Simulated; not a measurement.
# Cs2Fe4Se6, r2SCAN +U: a self-consistent calculation at fixed positions

Program: an electronic-structure code (development build), plane waves with its own PAW datasets. The cell is a known structure type with other elements put in, then strained and with its atoms displaced. It was generated, and needn't be a real material.

## Input

Lengths are in Å, energies in eV and positions fractional. Keys for the starting density, mixing and convergence are left out.

```yaml
crystal:
  lattice:
    - [5.107101, 6.050367, 0.055311]
    - [5.034519, -5.990714, -0.008908]
    - [-0.026722, -0.030395, -5.793399]
  atoms:
    - { symbol: Cs, position: [0.664907, 0.347127, 0.779972] }
    - { symbol: Cs, position: [0.345832, 0.701845, 0.259282] }
    - { symbol: Fe, position: [0.874361, 0.865593, 0.970348] }
    - { symbol: Fe, position: [0.145158, 0.133138, 0.439001] }
    - { symbol: Fe, position: [0.155179, 0.129198, 0.992428] }
    - { symbol: Fe, position: [0.879205, 0.884207, 0.495154] }
    - { symbol: Se, position: [0.109596, 0.933483, 0.733933] }
    - { symbol: Se, position: [0.92025, 0.128727, 0.268025] }
    - { symbol: Se, position: [0.604337, 0.794439, 0.746309] }
    - { symbol: Se, position: [0.347381, 0.144561, 0.261897] }
    - { symbol: Se, position: [0.850346, 0.606957, 0.24275] }
    - { symbol: Se, position: [0.135132, 0.380125, 0.766914] }
kpoints:
  mp_grid: { grid: [3, 3, 3], shift: [0.0, 0.0, 0.0] }
magnetization:
  spin_polarized: false
scf:
  occupations: { method: fermi_dirac, width: 0.0584 }
  lower_state_search: "off"
hamiltonian:
  pseudopotentials: { kind: paw }
  xc: r2scan
  hubbard:
    projectors: all-electron-ortho-atomic
    sites: [{ species: Fe, l: d, u_eff: 3.57 }]
basis:
  ecutwfc: 500
```

## Result

- Free energy: -62172.2799 eV per cell, -5181.0233 eV per atom (its zero depends on the PAW datasets)
- Energy extrapolated to zero smearing: -62172.2453 eV per cell
- Valence electrons: 178
- k-points at the start of the run: 14
- Spin: not polarised

Electrons near each atom are the smooth valence density's integral over a sphere (radii in Å: Cs 1.40, Fe 1.40, Se 1.40). The spheres may overlap, only waves up to 11 Å⁻¹ are summed, and the values aren't ionic charges.

| Atom | Electrons |
|---|---|
| Cs 1 | 6.68 |
| Cs 2 | 6.68 |
| Fe 3 | 15.45 |
| Fe 4 | 16.98 |
| Fe 5 | 16.24 |
| Fe 6 | 15.65 |
| Se 7 | 15.58 |
| Se 8 | 15.50 |
| Se 9 | 14.99 |
| Se 10 | 15.81 |
| Se 11 | 14.92 |
| Se 12 | 14.91 |

Eigenvalues of the Hubbard occupation matrices (for one spin):

- Fe 3 3d: 0.17 0.28 0.94 0.97 0.98
- Fe 4 3d: 0.30 0.62 0.75 0.90 0.96
- Fe 5 3d: 0.35 0.55 0.74 0.91 0.94
- Fe 6 3d: 0.20 0.39 0.86 0.96 0.97

Long-wave Fourier components of the smooth valence density, as its integral over the cell times exp(-iG·r), in electrons:

| h k l | d, Å | Re | Im |
|---|---|---|---|
| 1 0 0 | 7.802 | 54.2 | -7.59 |
| 0 1 0 | 7.711 | 49.8 | -2.77 |
| 1 -1 0 | 6.020 | 71.7 | -3.86 |
| 0 0 1 | 5.793 | -0.69 | -2.45 |
| 1 1 0 | 5.070 | -19.6 | -21.0 |
| 1 0 -1 | 4.682 | -3.70 | 4.76 |
| 0 1 -1 | 4.632 | 11.0 | 3.54 |
| 0 1 1 | 4.631 | -21.8 | -4.07 |
| 1 0 1 | 4.621 | 1.43 | -4.38 |
| 1 -1 -1 | 4.196 | 17.3 | -4.31 |
| 1 -1 1 | 4.152 | -19.2 | -0.21 |
| 2 0 0 | 3.901 | -8.48 | -1.31 |
| 0 2 0 | 3.856 | -9.50 | -7.01 |
| 1 1 -1 | 3.833 | 0.05 | -2.83 |

A later search on this cell and these settings reached a state 4.2 meV per atom lower, so the state above isn't the ground state.
